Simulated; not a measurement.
# Pt24In8, a composed functional: a self-consistent calculation at fixed positions

Program: an electronic-structure code (development build), plane waves with its own PAW datasets. The cell is a slab in vacuum. It was generated, and needn't be a real material.

## Input

Lengths are in Å, energies in eV and positions fractional. Keys for the starting density, mixing and convergence are left out.

```yaml
crystal:
  lattice:
    - [3.937849, 0.0, 0.0]
    - [-0.222233, 3.760097, 0.0]
    - [0.0, 0.0, 39.389094]
  atoms:
    - { symbol: Pt, position: [0.5416, 0.485875, 0.024748] }
    - { symbol: Pt, position: [0.42785, 0.525968, 0.124846] }
    - { symbol: Pt, position: [0.428396, 0.497127, 0.229251] }
    - { symbol: Pt, position: [0.385833, 0.493548, 0.330069] }
    - { symbol: Pt, position: [0.29387, 0.539633, 0.433967] }
    - { symbol: Pt, position: [0.327507, 0.519065, 0.534471] }
    - { symbol: Pt, position: [0.286195, 0.538715, 0.640317] }
    - { symbol: Pt, position: [0.190365, 0.538433, 0.742504] }
    - { symbol: Pt, position: [0.985443, 0.537415, 0.076263] }
    - { symbol: Pt, position: [0.945439, 0.520051, 0.178223] }
    - { symbol: Pt, position: [0.879514, 0.473518, 0.280801] }
    - { symbol: Pt, position: [0.853804, 0.561491, 0.381153] }
    - { symbol: Pt, position: [0.777431, 0.562249, 0.484543] }
    - { symbol: Pt, position: [0.74794, 0.509708, 0.586876] }
    - { symbol: Pt, position: [0.714907, 0.539718, 0.691141] }
    - { symbol: Pt, position: [0.692414, 0.502739, 0.797102] }
    - { symbol: Pt, position: [0.504943, 0.994867, 0.078078] }
    - { symbol: Pt, position: [0.409462, 0.045227, 0.180365] }
    - { symbol: Pt, position: [0.385832, 0.025173, 0.281533] }
    - { symbol: Pt, position: [0.34116, 0.019382, 0.388825] }
    - { symbol: Pt, position: [0.294061, 0.0455, 0.487064] }
    - { symbol: Pt, position: [0.286992, 0.988943, 0.590676] }
    - { symbol: Pt, position: [0.20311, 0.010139, 0.69068] }
    - { symbol: Pt, position: [0.217287, 0.067403, 0.794354] }
    - { symbol: In, position: [0.956474, 0.993032, 0.025964] }
    - { symbol: In, position: [0.948282, 0.025724, 0.126958] }
    - { symbol: In, position: [0.918691, 0.032407, 0.22887] }
    - { symbol: In, position: [0.866257, 0.002459, 0.330343] }
    - { symbol: In, position: [0.837382, 0.009512, 0.435153] }
    - { symbol: In, position: [0.785513, 0.042182, 0.537859] }
    - { symbol: In, position: [0.763498, 0.984011, 0.639849] }
    - { symbol: In, position: [0.739846, 0.044533, 0.739697] }
kpoints:
  mp_grid: { grid: [5, 5, 1], shift: [0.5, 0.0, 0.0] }
magnetization:
  spin_polarized: false
scf:
  occupations: { method: fermi_dirac, width: 0.0296 }
  lower_state_search: "off"
hamiltonian:
  pseudopotentials: { kind: paw }
  xc: { exchange: { slater: 0.67, rpbe: 0.33 }, correlation: pbesol }
basis:
  ecutwfc: 420
```

## Result

- Free energy: -338927.0482 eV per cell, -10591.4703 eV per atom (its zero depends on the PAW datasets)
- Energy extrapolated to zero smearing: -338927.0147 eV per cell
- Valence electrons: 536
- k-points at the start of the run: 13
- Spin: not polarised

Electrons near each atom are the smooth valence density's integral over a sphere (radii in Å: Pt 1.40, In 1.40). The spheres may overlap, only waves up to 11 Å⁻¹ are summed, and the values aren't ionic charges.

| Atom | Electrons |
|---|---|
| Pt 1 | 17.08 |
| Pt 2 | 17.27 |
| Pt 3 | 17.26 |
| Pt 4 | 17.21 |
| Pt 5 | 17.32 |
| Pt 6 | 17.28 |
| Pt 7 | 17.30 |
| Pt 8 | 17.17 |
| Pt 9 | 17.31 |
| Pt 10 | 17.22 |
| Pt 11 | 17.30 |
| Pt 12 | 17.21 |
| Pt 13 | 17.26 |
| Pt 14 | 17.24 |
| Pt 15 | 17.31 |
| Pt 16 | 16.92 |
| Pt 17 | 17.31 |
| Pt 18 | 17.25 |
| Pt 19 | 17.30 |
| Pt 20 | 17.26 |
| Pt 21 | 17.26 |
| Pt 22 | 17.22 |
| Pt 23 | 17.28 |
| Pt 24 | 16.98 |
| In 25 | 11.82 |
| In 26 | 11.93 |
| In 27 | 11.94 |
| In 28 | 11.93 |
| In 29 | 12.01 |
| In 30 | 11.91 |
| In 31 | 11.99 |
| In 32 | 11.88 |

Long-wave Fourier components of the smooth valence density, as its integral over the cell times exp(-iG·r), in electrons:

| h k l | d, Å | Re | Im |
|---|---|---|---|
| 0 0 1 | 39.389 | -94.1 | -59.7 |
| 0 0 2 | 19.695 | -41.1 | -84.8 |
| 0 0 3 | 13.130 | 5.30 | -68.8 |
| 0 0 4 | 9.847 | 24.2 | -31.4 |
| 0 0 5 | 7.878 | 8.66 | -11.4 |
| 0 0 6 | 6.565 | -8.19 | 0.57 |
| 0 0 7 | 5.627 | -16.3 | -10.1 |
| 0 0 8 | 4.924 | -17.5 | -23.1 |
| 0 0 9 | 4.377 | -6.60 | -21.1 |
| 0 0 10 | 3.939 | 41.8 | 7.74 |
| 1 0 0 | 3.931 | -19.7 | -15.5 |
| 1 0 1 | 3.912 | 2.63 | 21.5 |
| 1 0 -1 | 3.912 | 2.96 | 7.31 |
| 1 0 2 | 3.855 | -8.51 | 15.4 |

This state isn't known to be the ground state.
